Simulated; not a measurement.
# H2O2CdGe2, a composed functional: a self-consistent calculation at fixed positions

Program: an electronic-structure code (development build), plane waves with its own PAW datasets. The cell is a known structure type with other elements put in, then strained and with its atoms displaced. It was generated, and needn't be a real material.

## Input

Lengths are in Å, energies in eV and positions fractional. Keys for the starting density, mixing and convergence are left out.

```yaml
crystal:
  lattice:
    - [3.179794, 2.1e-05, -1.0e-06]
    - [-1.589873, 2.753688, -0.000104]
    - [-1.5e-05, -0.001266, 33.437364]
  atoms:
    - { symbol: H, position: [0.670387, 0.391391, 0.385641] }
    - { symbol: O, position: [0.643586, 0.343718, 0.416768] }
    - { symbol: Cd, position: [0.040472, 0.051766, 0.458471] }
    - { symbol: O, position: [0.323384, 0.664873, 0.498802] }
    - { symbol: H, position: [0.283015, 0.647673, 0.539748] }
    - { symbol: Ge, position: [0.054323, 0.059292, 0.614776] }
    - { symbol: Ge, position: [0.695439, 0.378748, 0.618935] }
kpoints:
  mp_grid: { grid: [6, 6, 1], shift: [0.0, 0.0, 0.0] }
magnetization:
  spin_polarized: false
scf:
  occupations: { method: fermi_dirac }
  lower_state_search: "off"
hamiltonian:
  pseudopotentials: { kind: paw }
  xc: { exchange: { rpw86: 0.74, pbe: 0.26 }, correlation: pbe }
basis:
  ecutwfc: 420
```

## Result

- Free energy: -18087.7857 eV per cell, -2583.9694 eV per atom (its zero depends on the PAW datasets)
- Energy extrapolated to zero smearing: -18087.7744 eV per cell
- Valence electrons: 62
- k-points at the start of the run: 20
- Spin: not polarised

Electrons near each atom are the smooth valence density's integral over a sphere (radii in Å: H 0.66, O 0.95, Cd 1.40, Ge 1.40). The spheres may overlap, only waves up to 11 Å⁻¹ are summed, and the values aren't ionic charges.

| Atom | Electrons |
|---|---|
| H 1 | 0.86 |
| O 2 | 5.73 |
| Cd 3 | 18.78 |
| O 4 | 5.54 |
| H 5 | 0.50 |
| Ge 6 | 15.58 |
| Ge 7 | 15.58 |

Long-wave Fourier components of the smooth valence density, as its integral over the cell times exp(-iG·r), in electrons:

| h k l | d, Å | Re | Im |
|---|---|---|---|
| 0 0 1 | 33.437 | -52.8 | 10.1 |
| 0 0 2 | 16.719 | 29.9 | -11.8 |
| 0 0 3 | 11.146 | -3.84 | 1.99 |
| 0 0 4 | 8.359 | -13.8 | 15.6 |
| 0 0 5 | 6.688 | 17.0 | -32.4 |
| 0 0 6 | 5.573 | -7.63 | 39.6 |
| 0 0 7 | 4.777 | -6.39 | -33.7 |
| 0 0 8 | 4.180 | 15.9 | 17.4 |
| 0 0 9 | 3.715 | -15.2 | 1.41 |
| 0 0 10 | 3.344 | 4.95 | -14.5 |
| 0 0 11 | 3.040 | 9.24 | 17.1 |
| 0 0 12 | 2.786 | -20.1 | -9.91 |
| 1 0 0 | 2.754 | 13.1 | 1.98 |
| 1 -1 0 | 2.754 | 14.2 | -7.93 |

This state isn't known to be the ground state.
